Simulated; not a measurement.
# PrO2Rb, PBE: a self-consistent calculation at fixed positions

Program: an electronic-structure code (development build), plane waves with its own PAW datasets. The cell is a known structure type with other elements put in, at an estimated volume. It was generated, and needn't be a real material.

## Input

Lengths are in Å, energies in eV and positions fractional. Keys for the starting density, mixing and convergence are left out.

```yaml
crystal:
  lattice:
    - [3.816676, 0.0, 0.0]
    - [-1.908338, 3.305345, 0.0]
    - [-1.908338, 1.101782, 6.90124]
  atoms:
    - { symbol: Pr, position: [0.5, 0.5, 0.5] }
    - { symbol: O, position: [0.2329, 0.7671, 0.6987] }
    - { symbol: O, position: [0.7671, 0.2329, 0.3013] }
    - { symbol: Rb, position: [0.0, 0.0, 0.0] }
kpoints:
  mp_grid: { grid: [6, 6, 3], shift: [0.5, 0.5, 0.5] }
magnetization:
  spin_polarized: false
scf:
  occupations: { method: fermi_dirac, width: 0.062 }
  lower_state_search: "off"
hamiltonian:
  pseudopotentials: { kind: paw }
  xc: pbe
basis:
  ecutwfc: 420
```

## Result

- Free energy: -11340.6484 eV per cell, -2835.1621 eV per atom (its zero depends on the PAW datasets)
- Energy extrapolated to zero smearing: -11340.5309 eV per cell
- Valence electrons: 34
- k-points at the start of the run: 33
- Spin: not polarised

Electrons near each atom are the smooth valence density's integral over a sphere (radii in Å: Pr 1.40, O 0.95, Rb 1.40). The spheres may overlap, only waves up to 11 Å⁻¹ are summed, and the values aren't ionic charges.

| Atom | Electrons |
|---|---|
| Pr 1 | 10.30 |
| O 2 | 5.53 |
| O 3 | 5.53 |
| Rb 4 | 7.48 |

Long-wave Fourier components of the smooth valence density, as its integral over the cell times exp(-iG·r), in electrons:

| h k l | d, Å | Re | Im |
|---|---|---|---|
| 0 0 1 | 6.901 | -6.93 | 0.00 |
| 0 0 2 | 3.451 | 3.63 | 0.00 |
| 1 0 0 | 3.264 | -0.56 | 0.00 |
| 0 1 0 | 3.264 | -0.56 | 0.00 |
| 1 -1 -1 | 3.264 | -0.56 | 0.00 |
| 1 0 -1 | 3.149 | 1.21 | 0.00 |
| 0 1 1 | 3.149 | 1.21 | 0.00 |
| 1 -1 0 | 3.149 | 1.21 | 0.00 |
| 0 1 -1 | 2.786 | 16.8 | 0.00 |
| 1 0 1 | 2.786 | 16.8 | 0.00 |
| 1 -1 -2 | 2.786 | 16.8 | 0.00 |
| 1 0 -2 | 2.583 | 2.97 | 0.00 |
| 0 1 2 | 2.583 | 2.97 | 0.00 |
| 1 -1 1 | 2.583 | 2.97 | 0.00 |

This state isn't known to be the ground state.
